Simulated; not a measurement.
# Se4Lu2F2TlRh2, a composed functional: a self-consistent calculation at fixed positions

Program: an electronic-structure code (development build), plane waves with its own PAW datasets. The cell is a stack of two films. It was generated, and needn't be a real material.

## Input

Lengths are in Å, energies in eV and positions fractional. Keys for the starting density, mixing and convergence are left out.

```yaml
crystal:
  lattice:
    - [4.060299, 0.054879, -0.037218]
    - [1.923308, -7.967549, 0.0985]
    - [-0.073735, -0.119172, 7.844311]
  atoms:
    - { symbol: Se, position: [0.082359, 0.834157, 0.163249] }
    - { symbol: Se, position: [0.839797, 0.488947, 0.065197] }
    - { symbol: Lu, position: [0.953836, 0.183135, 0.109588] }
    - { symbol: F, position: [0.418927, 0.193347, 0.275749] }
    - { symbol: F, position: [0.905028, 0.208887, 0.446435] }
    - { symbol: Lu, position: [0.658015, 0.702512, 0.369725] }
    - { symbol: Se, position: [0.246745, 0.290173, 0.788926] }
    - { symbol: Se, position: [0.593253, 0.698831, 0.936321] }
    - { symbol: Tl, position: [0.937803, 0.912688, 0.65962] }
    - { symbol: Rh, position: [0.666943, 0.456537, 0.765096], spin: 1.0 }
    - { symbol: Rh, position: [0.247235, 0.344627, 0.531706], spin: 1.0 }
kpoints:
  mp_grid: { grid: [5, 3, 3], shift: [0.5, 0.5, 0.0] }
magnetization:
  spin_polarized: true
scf:
  occupations: { method: gaussian, width: 0.0121 }
hamiltonian:
  pseudopotentials: { kind: paw }
  xc: { exchange: { rpw86: 0.55, b88: 0.45 }, correlation: lyp }
basis:
  ecutwfc: 420
```

## Result

- Free energy: -77506.2925 eV per cell, -7046.0266 eV per atom (its zero depends on the PAW datasets)
- Energy extrapolated to zero smearing: -77506.2923 eV per cell
- Valence electrons: 175
- k-points at the start of the run: 23
- Spin: collinear
- Total spin moment of the cell: about 0.3 μB

Electrons near each atom are the smooth valence density's integral over a sphere (radii in Å: Se 1.40, Lu 1.40, F 0.96, Tl 1.40, Rh 1.40). The spheres may overlap, only waves up to 11 Å⁻¹ are summed, and the values aren't ionic charges. The spin moments are the program's own, from other spheres that don't overlap.

| Atom | Electrons | Spin moment, μB |
|---|---|---|
| Se 1 | 15.16 | 0.01 |
| Se 2 | 15.74 | 0.00 |
| Lu 3 | 22.82 | 0.00 |
| F 4 | 6.67 | 0.00 |
| F 5 | 6.67 | 0.02 |
| Lu 6 | 22.72 | 0.00 |
| Se 7 | 15.71 | 0.00 |
| Se 8 | 15.51 | 0.01 |
| Tl 9 | 11.19 | 0.00 |
| Rh 10 | 16.39 | 0.08 |
| Rh 11 | 16.40 | 0.13 |

Long-wave Fourier components of the smooth valence density, as its integral over the cell times exp(-iG·r), in electrons:

| h k l | d, Å | Re | Im |
|---|---|---|---|
| 0 1 0 | 7.990 | -23.3 | -11.5 |
| 0 0 1 | 7.841 | 13.2 | -10.4 |
| 0 1 1 | 5.681 | 11.3 | -17.2 |
| 0 1 -1 | 5.516 | -17.2 | 18.2 |
| 0 2 0 | 3.995 | -43.8 | 5.39 |
| 1 0 0 | 3.959 | 17.4 | 22.8 |
| 0 0 2 | 3.920 | -2.74 | -10.0 |
| 1 1 0 | 3.909 | -6.57 | -38.6 |
| 0 2 1 | 3.603 | -22.8 | 11.7 |
| 1 0 -1 | 3.570 | 4.00 | 26.7 |
| 0 1 2 | 3.561 | -30.6 | -16.6 |
| 0 2 -1 | 3.518 | 35.0 | -36.4 |
| 1 1 -1 | 3.513 | 29.1 | -20.6 |
| 1 0 1 | 3.499 | 24.7 | -4.11 |

This state isn't known to be the ground state.
